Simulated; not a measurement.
# RbW, a composed functional: a self-consistent calculation at fixed positions

Program: an electronic-structure code (development build), plane waves with its own PAW datasets. The cell is a crystal's, with a point defect. It was generated, and needn't be a real material.

## Input

Lengths are in Å, energies in eV and positions fractional. Keys for the starting density, mixing and convergence are left out.

```yaml
crystal:
  lattice:
    - [0.001525, 3.206387, 3.210447]
    - [3.196653, 0.007186, 3.204785]
    - [3.212207, 3.21628, -0.008368]
  atoms:
    - { symbol: Rb, position: [0.980087, 0.039895, 0.0105] }
    - { symbol: W, position: [0.470737, 0.531175, 0.483249] }
kpoints:
  mp_grid: { grid: [3, 3, 3], shift: [0, 0, 0] }
magnetization:
  spin_polarized: false
scf:
  occupations: { method: gaussian, width: 0.043 }
hamiltonian:
  pseudopotentials: { kind: paw }
  xc:
    exchange: pbe
    correlation: pbe
    exx: { coeff: 0.19, omega: 0.16 }
basis:
  ecutwfc: 420
```

## Result

The hybrid ran on the mesh above. Its free energy and density were then corrected to a 5×5×5 mesh, by adding the change that a PBE run showed between the two meshes.

- Free energy: -13645.2444 eV per cell, -6822.6222 eV per atom (its zero depends on the PAW datasets)
- Valence electrons: 23
- k-points at the start of the run: 14
- Spin: not polarised

Electrons near each atom are the smooth valence density's integral over a sphere (radii in Å: Rb 1.40, W 1.40). The spheres may overlap, only waves up to 11 Å⁻¹ are summed, and the values aren't ionic charges.

| Atom | Electrons |
|---|---|
| Rb 1 | 7.58 |
| W 2 | 11.98 |

Long-wave Fourier components of the smooth valence density, as its integral over the cell times exp(-iG·r), in electrons:

| h k l | d, Å | Re | Im |
|---|---|---|---|
| 0 0 1 | 3.717 | -3.69 | -1.29 |
| 1 1 1 | 3.704 | -3.75 | -1.82 |
| 1 0 0 | 3.702 | -3.62 | -0.98 |
| 0 1 0 | 3.693 | -3.72 | 0.45 |
| 1 1 0 | 3.212 | 12.1 | -0.65 |
| 1 0 1 | 3.208 | 11.8 | 2.45 |
| 0 1 1 | 3.204 | 11.9 | -2.08 |
| 1 0 -1 | 2.273 | 7.55 | 0.88 |
| 1 1 2 | 2.273 | 7.49 | 0.35 |
| 0 1 -1 | 2.271 | 7.35 | -1.97 |
| 2 1 1 | 2.269 | 7.46 | 1.23 |
| 1 2 1 | 2.263 | 7.38 | -1.61 |
| 1 -1 0 | 2.261 | 6.98 | 2.77 |
| 1 1 -1 | 1.940 | -1.91 | 0.34 |

This state isn't known to be the ground state.
